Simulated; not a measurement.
# TeRb2Br6, a composed functional: a self-consistent calculation at fixed positions

Program: an electronic-structure code (development build), plane waves with its own PAW datasets. The cell is a known structure type with other elements put in, at an estimated volume. It was generated, and needn't be a real material.

## Input

Lengths are in Å, energies in eV and positions fractional. Keys for the starting density, mixing and convergence are left out.

```yaml
crystal:
  lattice:
    - [0.0, 5.366033, 5.366033]
    - [5.366033, 0.0, 5.366033]
    - [5.366033, 5.366033, 0.0]
  atoms:
    - { symbol: Te, position: [0.0, 0.0, 0.0] }
    - { symbol: Rb, position: [0.25, 0.25, 0.25] }
    - { symbol: Rb, position: [0.75, 0.75, 0.75] }
    - { symbol: Br, position: [0.755, 0.245, 0.245] }
    - { symbol: Br, position: [0.245, 0.755, 0.245] }
    - { symbol: Br, position: [0.245, 0.755, 0.755] }
    - { symbol: Br, position: [0.755, 0.245, 0.755] }
    - { symbol: Br, position: [0.245, 0.245, 0.755] }
    - { symbol: Br, position: [0.755, 0.755, 0.245] }
kpoints:
  mp_grid: { grid: [3, 3, 3], shift: [0.0, 0.0, 0.0] }
magnetization:
  spin_polarized: false
scf:
  occupations: { method: fermi_dirac, width: 0.079 }
  lower_state_search: "off"
hamiltonian:
  pseudopotentials: { kind: paw }
  xc: { exchange: r2scan, correlation: pbesol }
basis:
  ecutwfc: 500
```

## Result

- Free energy: -30378.7346 eV per cell, -3375.4150 eV per atom (its zero depends on the PAW datasets)
- Energy extrapolated to zero smearing: -30378.7346 eV per cell
- Valence electrons: 76
- k-points at the start of the run: 4
- Spin: not polarised

Electrons near each atom are the smooth valence density's integral over a sphere (radii in Å: Te 1.40, Rb 1.40, Br 1.40). The spheres may overlap, only waves up to 11 Å⁻¹ are summed, and the values aren't ionic charges.

| Atom | Electrons |
|---|---|
| Te 1 | 13.91 |
| Rb 2 | 7.44 |
| Rb 3 | 7.44 |
| Br 4 | 6.13 |
| Br 5 | 6.13 |
| Br 6 | 6.13 |
| Br 7 | 6.13 |
| Br 8 | 6.13 |
| Br 9 | 6.13 |

Long-wave Fourier components of the smooth valence density, as its integral over the cell times exp(-iG·r), in electrons:

| h k l | d, Å | Re | Im |
|---|---|---|---|
| 0 0 1 | 6.196 | 14.6 | 0.00 |
| 0 1 0 | 6.196 | 14.6 | 0.00 |
| 1 0 0 | 6.196 | 14.6 | 0.00 |
| 1 1 1 | 6.196 | 14.6 | 0.00 |
| 0 1 1 | 5.366 | 10.2 | 0.00 |
| 1 0 1 | 5.366 | 10.2 | 0.00 |
| 1 1 0 | 5.366 | 10.2 | 0.00 |
| 0 1 -1 | 3.794 | 13.3 | 0.00 |
| 1 0 -1 | 3.794 | 13.3 | 0.00 |
| 1 1 2 | 3.794 | 13.3 | 0.00 |
| 1 2 1 | 3.794 | 13.3 | 0.00 |
| 1 -1 0 | 3.794 | 13.3 | 0.00 |
| 2 1 1 | 3.794 | 13.3 | 0.00 |
| 0 1 2 | 3.236 | 9.56 | 0.00 |

This state isn't known to be the ground state.
